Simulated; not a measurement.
# Cu3Fe4Se8, PBE: a self-consistent calculation at fixed positions

Program: an electronic-structure code (development build), plane waves with its own PAW datasets. The cell is a crystal's, with a point defect. It was generated, and needn't be a real material.

## Input

Lengths are in Å, energies in eV and positions fractional. Keys for the starting density, mixing and convergence are left out.

```yaml
crystal:
  lattice:
    - [5.354465, -0.036709, 0.067199]
    - [-0.036709, 5.495608, -0.136473]
    - [0.134264, -0.272675, 11.052272]
  atoms:
    - { symbol: Cu, position: [0.005358, 0.96278, 0.994199] }
    - { symbol: Cu, position: [0.053096, 0.025541, 0.255392] }
    - { symbol: Cu, position: [0.940905, 0.947863, 0.774064] }
    - { symbol: Fe, position: [0.988728, 0.456707, 0.987377] }
    - { symbol: Fe, position: [0.525201, 0.001013, 0.009059] }
    - { symbol: Fe, position: [0.960628, 0.500135, 0.506364] }
    - { symbol: Fe, position: [0.52587, 0.043635, 0.483609] }
    - { symbol: Se, position: [0.232533, 0.292221, 0.125339] }
    - { symbol: Se, position: [0.267358, 0.753927, 0.886266] }
    - { symbol: Se, position: [0.78687, 0.75159, 0.129614] }
    - { symbol: Se, position: [0.745619, 0.216616, 0.864572] }
    - { symbol: Se, position: [0.221926, 0.699114, 0.367099] }
    - { symbol: Se, position: [0.275021, 0.20589, 0.651179] }
    - { symbol: Se, position: [0.728422, 0.259732, 0.378098] }
    - { symbol: Se, position: [0.670968, 0.725588, 0.645428] }
kpoints:
  mp_grid: { grid: [4, 4, 2], shift: [0.5, 0.5, 0.0] }
magnetization:
  spin_polarized: false
scf:
  occupations: { method: fermi_dirac }
  lower_state_search: "off"
hamiltonian:
  pseudopotentials: { kind: paw }
  xc: pbe
basis:
  ecutwfc: 420
```

## Result

- Free energy: -81546.3369 eV per cell, -5436.4225 eV per atom (its zero depends on the PAW datasets)
- Energy extrapolated to zero smearing: -81546.0106 eV per cell
- Valence electrons: 249
- k-points at the start of the run: 16
- Spin: not polarised

Electrons near each atom are the smooth valence density's integral over a sphere (radii in Å: Cu 1.40, Fe 1.40, Se 1.40). The spheres may overlap, only waves up to 11 Å⁻¹ are summed, and the values aren't ionic charges.

| Atom | Electrons |
|---|---|
| Cu 1 | 19.21 |
| Cu 2 | 18.62 |
| Cu 3 | 19.06 |
| Fe 4 | 15.84 |
| Fe 5 | 15.72 |
| Fe 6 | 15.48 |
| Fe 7 | 15.82 |
| Se 8 | 15.13 |
| Se 9 | 15.31 |
| Se 10 | 15.13 |
| Se 11 | 15.51 |
| Se 12 | 14.93 |
| Se 13 | 14.83 |
| Se 14 | 15.45 |
| Se 15 | 14.92 |

Long-wave Fourier components of the smooth valence density, as its integral over the cell times exp(-iG·r), in electrons:

| h k l | d, Å | Re | Im |
|---|---|---|---|
| 0 0 1 | 11.040 | 24.1 | 2.06 |
| 0 0 2 | 5.520 | 30.3 | 10.9 |
| 0 1 0 | 5.490 | 46.5 | -0.44 |
| 1 0 0 | 5.353 | 44.0 | 7.36 |
| 0 1 -1 | 5.015 | 28.3 | 0.95 |
| 1 0 1 | 4.863 | 13.9 | -11.7 |
| 0 1 1 | 4.822 | 15.2 | 12.7 |
| 1 0 -1 | 4.771 | 37.5 | 4.04 |
| 0 1 -2 | 3.992 | -16.5 | -10.7 |
| 1 0 2 | 3.890 | -14.7 | 14.9 |
| 1 -1 0 | 3.857 | -5.76 | -2.93 |
| 1 1 0 | 3.809 | -5.64 | 9.96 |
| 0 1 2 | 3.800 | -14.3 | 2.99 |
| 1 0 -2 | 3.797 | -8.75 | -2.52 |

This state isn't known to be the ground state.
